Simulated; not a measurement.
# Ba2Au2Na2H6, PBE: a self-consistent calculation at fixed positions

Program: an electronic-structure code (development build), plane waves with its own PAW datasets. The cell is a known structure type with other elements put in, then strained and with its atoms displaced. It was generated, and needn't be a real material.

## Input

Lengths are in Å, energies in eV and positions fractional. Keys for the starting density, mixing and convergence are left out.

```yaml
crystal:
  lattice:
    - [2.765103, 5.409395, -0.183676]
    - [-3.052696, 5.575438, -0.155046]
    - [-0.028691, -0.195982, 6.129339]
  atoms:
    - { symbol: Ba, position: [0.67768, 0.682129, 0.260083] }
    - { symbol: Ba, position: [0.334364, 0.346574, 0.769543] }
    - { symbol: Au, position: [0.329229, 0.374185, 0.236601] }
    - { symbol: Au, position: [0.653688, 0.666123, 0.733061] }
    - { symbol: Na, position: [0.021849, 0.984867, 0.013466] }
    - { symbol: Na, position: [0.014795, 0.9919, 0.52183] }
    - { symbol: H, position: [0.18921, 0.142886, 0.258373] }
    - { symbol: H, position: [0.866782, 0.310394, 0.742253] }
    - { symbol: H, position: [0.69843, 0.134648, 0.236657] }
    - { symbol: H, position: [0.840797, 0.844108, 0.761624] }
    - { symbol: H, position: [0.153384, 0.694385, 0.260148] }
    - { symbol: H, position: [0.308105, 0.849069, 0.73977] }
kpoints:
  mp_grid: { grid: [4, 4, 3], shift: [0.0, 0.0, 0.5] }
magnetization:
  spin_polarized: false
scf:
  occupations: { method: fermi_dirac }
  lower_state_search: "off"
hamiltonian:
  pseudopotentials: { kind: paw }
  xc: pbe
basis:
  ecutwfc: 420
```

## Result

- Free energy: -41267.5858 eV per cell, -3438.9655 eV per atom (its zero depends on the PAW datasets)
- Energy extrapolated to zero smearing: -41267.5233 eV per cell
- Valence electrons: 82
- k-points at the start of the run: 26
- Spin: not polarised

Electrons near each atom are the smooth valence density's integral over a sphere (radii in Å: Ba 1.40, Au 1.40, Na 1.40, H 0.66). The spheres may overlap, only waves up to 11 Å⁻¹ are summed, and the values aren't ionic charges.

| Atom | Electrons |
|---|---|
| Ba 1 | 7.41 |
| Ba 2 | 7.41 |
| Au 3 | 17.99 |
| Au 4 | 17.96 |
| Na 5 | 8.37 |
| Na 6 | 8.40 |
| H 7 | 0.60 |
| H 8 | 0.62 |
| H 9 | 0.63 |
| H 10 | 0.61 |
| H 11 | 0.68 |
| H 12 | 0.67 |

Long-wave Fourier components of the smooth valence density, as its integral over the cell times exp(-iG·r), in electrons:

| h k l | d, Å | Re | Im |
|---|---|---|---|
| 0 0 1 | 6.120 | 0.04 | 0.35 |
| 1 1 0 | 5.478 | -1.98 | 1.10 |
| 0 1 0 | 5.255 | -8.76 | 4.33 |
| 1 0 0 | 5.020 | -5.87 | -2.59 |
| 1 1 -1 | 4.216 | -19.3 | 4.08 |
| 0 1 -1 | 4.026 | 14.4 | -5.03 |
| 1 1 1 | 3.959 | 19.4 | 3.18 |
| 1 0 -1 | 3.959 | 16.5 | -2.21 |
| 0 1 1 | 3.949 | -14.8 | -0.37 |
| 1 0 1 | 3.808 | -16.1 | -4.16 |
| 1 2 0 | 3.172 | 42.6 | -5.67 |
| 0 0 2 | 3.060 | -21.3 | -6.23 |
| 2 1 0 | 3.018 | 41.6 | -3.65 |
| 1 -1 0 | 2.906 | 40.4 | 1.97 |

This state isn't known to be the ground state.
